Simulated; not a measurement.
# Sr2Au2Bi2, PBE: a self-consistent calculation at fixed positions

Program: an electronic-structure code (development build), plane waves with its own PAW datasets. The cell is strained, with displaced atoms. It was generated, and needn't be a real material.

## Input

Lengths are in Å, energies in eV and positions fractional. Keys for the starting density, mixing and convergence are left out.

```yaml
crystal:
  lattice:
    - [2.357643, 4.371925, 0.043305]
    - [-2.356751, 4.37141, -0.046706]
    - [0.162884, -0.003553, 9.018637]
  atoms:
    - { symbol: Sr, position: [0.360181, 0.317588, 0.249231] }
    - { symbol: Sr, position: [0.610889, 0.700054, 0.733743] }
    - { symbol: Au, position: [0.993146, 0.977114, 0.022219] }
    - { symbol: Au, position: [0.979068, 0.989878, 0.515811] }
    - { symbol: Bi, position: [0.3376, 0.355346, 0.772801] }
    - { symbol: Bi, position: [0.683273, 0.678771, 0.257035] }
kpoints:
  mp_grid: { grid: [4, 4, 2], shift: [0.0, 0.0, 0.5] }
magnetization:
  spin_polarized: false
scf:
  occupations: { method: fermi_dirac }
  lower_state_search: "off"
hamiltonian:
  pseudopotentials: { kind: paw }
  xc: pbe
basis:
  ecutwfc: 420
```

## Result

- Free energy: -58178.4113 eV per cell, -9696.4019 eV per atom (its zero depends on the PAW datasets)
- Energy extrapolated to zero smearing: -58178.3397 eV per cell
- Valence electrons: 88
- k-points at the start of the run: 16
- Spin: not polarised

Electrons near each atom are the smooth valence density's integral over a sphere (radii in Å: Sr 1.40, Au 1.40, Bi 1.40). The spheres may overlap, only waves up to 11 Å⁻¹ are summed, and the values aren't ionic charges.

| Atom | Electrons |
|---|---|
| Sr 1 | 8.28 |
| Sr 2 | 8.25 |
| Au 3 | 17.64 |
| Au 4 | 17.67 |
| Bi 5 | 13.01 |
| Bi 6 | 13.02 |

Long-wave Fourier components of the smooth valence density, as the integral over the cell of the density times exp(-iG·r), in electrons:

| h k l | d, Å | Re | Im |
|---|---|---|---|
| 0 0 1 | 9.014 | 0.41 | -0.89 |
| 0 0 2 | 4.507 | -5.43 | -4.56 |
| 1 1 0 | 4.372 | 13.4 | 7.39 |
| 1 0 0 | 4.148 | 10.6 | 2.37 |
| 0 1 0 | 4.148 | 13.7 | 4.45 |
| 1 1 -1 | 3.935 | 5.91 | -0.72 |
| 1 1 1 | 3.932 | -5.99 | 5.03 |
| 0 1 -1 | 3.816 | -6.56 | 0.67 |
| 1 0 1 | 3.816 | 8.85 | -5.64 |
| 1 0 -1 | 3.723 | -8.92 | -0.80 |
| 0 1 1 | 3.721 | 5.13 | -2.62 |
| 1 1 -2 | 3.139 | 36.7 | 9.98 |
| 1 1 2 | 3.137 | 33.9 | -3.16 |
| 0 1 -2 | 3.103 | 32.3 | 8.26 |

This state isn't known to be the ground state.
